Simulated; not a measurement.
# O6B2Ag6, r2SCAN: a self-consistent calculation at fixed positions

Program: an electronic-structure code (development build), plane waves with its own PAW datasets. The cell is a known structure type with other elements put in, at an estimated volume. It was generated, and needn't be a real material.

## Input

Lengths are in Å, energies in eV and positions fractional. Keys for the starting density, mixing and convergence are left out.

```yaml
crystal:
  lattice:
    - [8.418138, 0.0, 0.0]
    - [-4.209069, 7.290325, 0.0]
    - [0.0, 0.0, 3.42625]
  atoms:
    - { symbol: O, position: [0.5695, 0.1593, 0.25] }
    - { symbol: O, position: [0.4102, 0.5695, 0.75] }
    - { symbol: O, position: [0.8407, 0.4102, 0.25] }
    - { symbol: O, position: [0.4305, 0.8407, 0.75] }
    - { symbol: O, position: [0.5898, 0.4305, 0.25] }
    - { symbol: O, position: [0.1593, 0.5898, 0.75] }
    - { symbol: B, position: [0.6667, 0.3333, 0.25] }
    - { symbol: B, position: [0.3334, 0.6667, 0.75] }
    - { symbol: Ag, position: [0.2963, 0.3551, 0.25] }
    - { symbol: Ag, position: [0.9412, 0.2963, 0.75] }
    - { symbol: Ag, position: [0.6449, 0.9412, 0.25] }
    - { symbol: Ag, position: [0.7037, 0.6449, 0.75] }
    - { symbol: Ag, position: [0.0588, 0.7037, 0.25] }
    - { symbol: Ag, position: [0.3551, 0.0588, 0.75] }
kpoints:
  mp_grid: { grid: [3, 3, 5], shift: [0.0, 0.0, 0.0] }
magnetization:
  spin_polarized: false
scf:
  occupations: { method: fermi_dirac, width: 0.0253 }
  lower_state_search: "off"
hamiltonian:
  pseudopotentials: { kind: paw }
  xc: r2scan
basis:
  ecutwfc: 500
```

## Result

- Free energy: -49341.9701 eV per cell, -3524.4264 eV per atom (its zero depends on the PAW datasets)
- Energy extrapolated to zero smearing: -49341.9649 eV per cell
- Valence electrons: 156
- k-points at the start of the run: 15
- Spin: not polarised

Electrons near each atom are the smooth valence density's integral over a sphere (radii in Å: O 0.95, B 1.15, Ag 1.40). The spheres may overlap, only waves up to 11 Å⁻¹ are summed, and the values aren't ionic charges.

| Atom | Electrons |
|---|---|
| O 1 | 5.95 |
| O 2 | 5.95 |
| O 3 | 5.95 |
| O 4 | 5.95 |
| O 5 | 5.95 |
| O 6 | 5.95 |
| B 7 | 6.88 |
| B 8 | 6.88 |
| Ag 9 | 17.90 |
| Ag 10 | 17.90 |
| Ag 11 | 17.90 |
| Ag 12 | 17.90 |
| Ag 13 | 17.90 |
| Ag 14 | 17.90 |

Long-wave Fourier components of the smooth valence density, as its integral over the cell times exp(-iG·r), in electrons:

| h k l | d, Å | Re | Im |
|---|---|---|---|
| 0 1 0 | 7.290 | -15.3 | 0.00 |
| 1 0 0 | 7.290 | -15.3 | 0.00 |
| 1 -1 0 | 7.290 | -15.3 | 0.00 |
| 1 1 0 | 4.209 | -28.8 | 0.00 |
| 1 -2 0 | 4.209 | -28.8 | 0.00 |
| 2 -1 0 | 4.209 | -28.8 | 0.00 |
| 0 2 0 | 3.645 | -4.86 | 0.00 |
| 2 0 0 | 3.645 | -4.86 | 0.00 |
| 2 -2 0 | 3.645 | -4.86 | 0.00 |
| 0 1 1 | 3.101 | -5.19 | 0.00 |
| 0 1 -1 | 3.101 | 5.19 | 0.00 |
| 1 0 1 | 3.101 | 5.18 | 0.00 |
| 1 0 -1 | 3.101 | -5.18 | 0.00 |
| 1 -1 1 | 3.101 | -5.18 | 0.00 |

This state isn't known to be the ground state.
